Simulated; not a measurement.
# FeAlF5, r2SCAN: a self-consistent calculation at fixed positions

Program: an electronic-structure code (development build), plane waves with its own PAW datasets. The cell is strained, with displaced atoms. It was generated, and needn't be a real material.

## Input

Lengths are in Å, energies in eV and positions fractional. Keys for the starting density, mixing and convergence are left out.

```yaml
crystal:
  lattice:
    - [0.040637, -0.056627, 3.519084]
    - [3.547257, -3.023954, 1.851343]
    - [3.574771, 3.105573, -1.766482]
  atoms:
    - { symbol: Fe, position: [0.027257, 0.980249, 0.000427] }
    - { symbol: Al, position: [0.016885, 0.507848, 0.491809] }
    - { symbol: F, position: [0.998655, 0.743724, 0.74425] }
    - { symbol: F, position: [0.962493, 0.226526, 0.260347] }
    - { symbol: F, position: [0.499566, 0.510135, 0.489709] }
    - { symbol: F, position: [0.749654, 0.766001, 0.21518] }
    - { symbol: F, position: [0.275457, 0.214673, 0.788199] }
kpoints:
  mp_grid: { grid: [6, 4, 4], shift: [0.0, 0.5, 0.0] }
magnetization:
  spin_polarized: false
scf:
  occupations: { method: fermi_dirac }
  lower_state_search: "off"
hamiltonian:
  pseudopotentials: { kind: paw }
  xc: r2scan
basis:
  ecutwfc: 500
```

## Result

- Free energy: -9079.7080 eV per cell, -1297.1011 eV per atom (its zero depends on the PAW datasets)
- Energy extrapolated to zero smearing: -9079.7023 eV per cell
- Valence electrons: 54
- k-points at the start of the run: 48
- Spin: not polarised

Electrons near each atom are the smooth valence density's integral over a sphere (radii in Å: Fe 1.40, Al 1.40, F 0.96). The spheres may overlap, only waves up to 11 Å⁻¹ are summed, and the values aren't ionic charges.

| Atom | Electrons |
|---|---|
| Fe 1 | 16.04 |
| Al 2 | 5.78 |
| F 3 | 6.90 |
| F 4 | 6.85 |
| F 5 | 6.90 |
| F 6 | 6.85 |
| F 7 | 6.79 |

Long-wave Fourier components of the smooth valence density, as its integral over the cell times exp(-iG·r), in electrons:

| h k l | d, Å | Re | Im |
|---|---|---|---|
| 0 0 1 | 4.673 | 8.07 | -0.54 |
| 0 1 0 | 4.566 | 8.43 | 2.28 |
| 0 1 1 | 3.560 | 18.6 | 1.11 |
| 1 1 0 | 3.184 | 7.43 | -0.22 |
| 1 0 -1 | 3.123 | 3.67 | -1.72 |
| 1 1 -1 | 3.087 | 13.6 | 2.60 |
| 0 1 -1 | 3.035 | 18.0 | 1.12 |
| 1 0 0 | 3.001 | 16.1 | -0.61 |
| 1 2 0 | 2.343 | -5.84 | -1.61 |
| 0 0 2 | 2.336 | -3.28 | 1.00 |
| 1 1 1 | 2.331 | -5.40 | -2.33 |
| 1 0 -2 | 2.322 | -7.41 | -2.22 |
| 0 2 0 | 2.283 | -3.74 | -1.03 |
| 1 -1 -1 | 2.259 | -4.56 | -3.11 |

This state isn't known to be the ground state.
